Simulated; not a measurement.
# ScCuO2, r2SCAN: a self-consistent calculation at fixed positions

Program: an electronic-structure code (development build), plane waves with its own PAW datasets. The cell is a known structure type with other elements put in, at an estimated volume. It was generated, and needn't be a real material.

## Input

Lengths are in Å, energies in eV and positions fractional. Keys for the starting density, mixing and convergence are left out.

```yaml
crystal:
  lattice:
    - [3.73918319, 0.0, 0.0]
    - [0.0, 3.73918319, 0.0]
    - [0.0, 0.0, 3.25550572]
  atoms:
    - { symbol: Sc, position: [0.5, 0.5, 0.5] }
    - { symbol: Cu, position: [0.0, 0.0, 0.0] }
    - { symbol: O, position: [0.5, 0.0, 0.0] }
    - { symbol: O, position: [0.0, 0.5, 0.0] }
kpoints:
  mp_grid: { grid: [5, 5, 6], shift: [0.5, 0.5, 0.5] }
magnetization:
  spin_polarized: false
scf:
  occupations: { method: fermi_dirac }
  lower_state_search: "off"
hamiltonian:
  pseudopotentials: { kind: paw }
  xc: r2scan
basis:
  ecutwfc: 500
```

## Result

- Free energy: -9911.1863 eV per cell, -2477.7966 eV per atom (its zero depends on the PAW datasets)
- Energy extrapolated to zero smearing: -9911.1601 eV per cell
- Valence electrons: 42
- k-points at the start of the run: 18
- Spin: not polarised

Electrons near each atom are the smooth valence density's integral over a sphere (radii in Å: Sc 1.40, Cu 1.40, O 0.95). The spheres may overlap, only waves up to 11 Å⁻¹ are summed, and the values aren't ionic charges.

| Atom | Electrons |
|---|---|
| Sc 1 | 9.37 |
| Cu 2 | 19.82 |
| O 3 | 5.75 |
| O 4 | 5.75 |

Long-wave Fourier components of the smooth valence density, as the integral over the cell of the density times exp(-iG·r), in electrons:

| h k l | d, Å | Re | Im |
|---|---|---|---|
| 0 1 0 | 3.739 | 8.47 | 0.00 |
| 1 0 0 | 3.739 | 8.47 | 0.00 |
| 0 0 1 | 3.256 | 17.8 | 0.00 |
| 1 1 0 | 2.644 | 11.1 | 0.00 |
| 1 -1 0 | 2.644 | 11.1 | 0.00 |
| 0 1 1 | 2.455 | 18.2 | 0.00 |
| 0 1 -1 | 2.455 | 18.2 | 0.00 |
| 1 0 1 | 2.455 | 18.2 | 0.00 |
| 1 0 -1 | 2.455 | 18.2 | 0.00 |
| 1 1 1 | 2.052 | 1.17 | 0.00 |
| 1 1 -1 | 2.052 | 1.17 | 0.00 |
| 1 -1 1 | 2.052 | 1.17 | 0.00 |
| 1 -1 -1 | 2.052 | 1.17 | 0.00 |
| 0 2 0 | 1.870 | 20.0 | 0.00 |

This state isn't known to be the ground state.
